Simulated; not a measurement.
# CdHg2, r2SCAN: a self-consistent calculation at fixed positions

Program: an electronic-structure code (development build), plane waves with its own PAW datasets. The cell is a known structure type with other elements put in, at an estimated volume. It was generated, and needn't be a real material.

## Input

Lengths are in Å, energies in eV and positions fractional. Keys for the starting density, mixing and convergence are left out.

```yaml
crystal:
  lattice:
    - [1.854758, 3.212534, 0.0]
    - [-1.854758, 3.212534, 0.0]
    - [0.0, 0.0, 5.995187]
  atoms:
    - { symbol: Cd, position: [0.0, 0.0, 0.0] }
    - { symbol: Hg, position: [0.3333, 0.3334, 0.2492] }
    - { symbol: Hg, position: [0.6667, 0.6666, 0.7508] }
kpoints:
  mp_grid: { grid: [6, 6, 3], shift: [0.0, 0.0, 0.5] }
magnetization:
  spin_polarized: false
scf:
  occupations: { method: fermi_dirac }
  lower_state_search: "off"
hamiltonian:
  pseudopotentials: { kind: paw }
  xc: r2scan
basis:
  ecutwfc: 500
```

## Result

- Free energy: -35922.2704 eV per cell, -11974.0901 eV per atom (its zero depends on the PAW datasets)
- Energy extrapolated to zero smearing: -35922.2514 eV per cell
- Valence electrons: 60
- k-points at the start of the run: 34
- Spin: not polarised

Electrons near each atom are the smooth valence density's integral over a sphere (radii in Å: Cd 1.40, Hg 1.40). The spheres may overlap, only waves up to 11 Å⁻¹ are summed, and the values aren't ionic charges.

| Atom | Electrons |
|---|---|
| Cd 1 | 19.15 |
| Hg 2 | 18.72 |
| Hg 3 | 18.72 |

Long-wave Fourier components of the smooth valence density, as the integral over the cell of the density times exp(-iG·r), in electrons:

| h k l | d, Å | Re | Im |
|---|---|---|---|
| 0 0 1 | 5.995 | 18.0 | 0.00 |
| 0 1 0 | 3.212 | 0.86 | 0.00 |
| 1 0 0 | 3.212 | 0.87 | 0.00 |
| 1 1 0 | 3.212 | 0.87 | 0.00 |
| 0 0 2 | 2.998 | -11.6 | 0.00 |
| 0 1 1 | 2.832 | -7.76 | 0.00 |
| 0 1 -1 | 2.832 | 33.4 | 0.00 |
| 1 0 1 | 2.832 | -7.78 | 0.00 |
| 1 0 -1 | 2.832 | 33.4 | 0.00 |
| 1 1 1 | 2.832 | 33.4 | 0.00 |
| 1 1 -1 | 2.832 | -7.78 | 0.00 |
| 0 1 2 | 2.192 | 18.9 | 0.00 |
| 0 1 -2 | 2.192 | 19.4 | 0.00 |
| 1 0 2 | 2.192 | 18.9 | 0.00 |

This state isn't known to be the ground state.
